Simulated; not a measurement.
# Ca4Sb4In4, r2SCAN: a self-consistent calculation at fixed positions

Program: an electronic-structure code (development build), plane waves with its own PAW datasets. The cell is a known structure type with other elements put in, at an estimated volume, with no exact symmetry. It was generated, and needn't be a real material.

## Input

Lengths are in Å, energies in eV and positions fractional. Keys for the starting density, mixing and convergence are left out.

```yaml
crystal:
  lattice:
    - [8.07292646, -0.0126102, 0.00576189]
    - [-0.00750887, 4.8300382, 0.00495061]
    - [0.00627476, 0.00905353, 8.73600311]
  atoms:
    - { symbol: Ca, position: [0.024013, 0.285569, 0.685645] }
    - { symbol: Ca, position: [0.468396, 0.734281, 0.233153] }
    - { symbol: Ca, position: [0.524199, 0.26491, 0.775205] }
    - { symbol: Ca, position: [0.954779, 0.700747, 0.292754] }
    - { symbol: Sb, position: [0.249495, 0.262254, 0.391008] }
    - { symbol: Sb, position: [0.216911, 0.765612, 0.90136] }
    - { symbol: Sb, position: [0.785938, 0.23316, 0.113253] }
    - { symbol: Sb, position: [0.722853, 0.746578, 0.600119] }
    - { symbol: In, position: [0.133551, 0.248287, 0.069064] }
    - { symbol: In, position: [0.352475, 0.70514, 0.586831] }
    - { symbol: In, position: [0.636198, 0.295126, 0.444536] }
    - { symbol: In, position: [0.847857, 0.836981, 0.987394] }
kpoints:
  mp_grid: { grid: [3, 4, 2], shift: [0.0, 0.5, 0.5] }
magnetization:
  spin_polarized: false
scf:
  occupations: { method: fermi_dirac, width: 0.0395 }
  lower_state_search: "off"
hamiltonian:
  pseudopotentials: { kind: paw }
  xc: r2scan
basis:
  ecutwfc: 500
```

## Result

- Free energy: -55732.5421 eV per cell, -4644.3785 eV per atom (its zero depends on the PAW datasets)
- Energy extrapolated to zero smearing: -55732.5223 eV per cell
- Valence electrons: 152
- k-points at the start of the run: 12
- Spin: not polarised

Electrons near each atom are the smooth valence density's integral over a sphere (radii in Å: Ca 1.40, Sb 1.40, In 1.40). The spheres may overlap, only waves up to 11 Å⁻¹ are summed, and the values aren't ionic charges.

| Atom | Electrons |
|---|---|
| Ca 1 | 8.35 |
| Ca 2 | 8.37 |
| Ca 3 | 8.41 |
| Ca 4 | 8.47 |
| Sb 5 | 13.19 |
| Sb 6 | 13.16 |
| Sb 7 | 13.46 |
| Sb 8 | 13.22 |
| In 9 | 11.57 |
| In 10 | 11.56 |
| In 11 | 11.62 |
| In 12 | 11.84 |

Long-wave Fourier components of the smooth valence density, as its integral over the cell times exp(-iG·r), in electrons:

| h k l | d, Å | Re | Im |
|---|---|---|---|
| 0 0 1 | 8.736 | -2.48 | -4.07 |
| 1 0 0 | 8.073 | 3.34 | 0.87 |
| 1 0 1 | 5.933 | 28.0 | -5.29 |
| 1 0 -1 | 5.925 | 20.6 | 5.57 |
| 0 1 0 | 4.830 | -4.51 | -1.57 |
| 0 0 2 | 4.368 | 14.2 | -9.27 |
| 0 1 1 | 4.231 | -0.02 | 2.02 |
| 0 1 -1 | 4.223 | 27.1 | 0.27 |
| 1 -1 0 | 4.151 | 5.00 | 7.94 |
| 1 1 0 | 4.139 | 4.05 | 0.95 |
| 2 0 0 | 4.036 | -24.3 | -1.84 |
| 1 0 2 | 3.844 | 26.2 | 0.05 |
| 1 0 -2 | 3.839 | -15.9 | 7.02 |
| 1 -1 -1 | 3.750 | -8.39 | 5.74 |

This state isn't known to be the ground state.
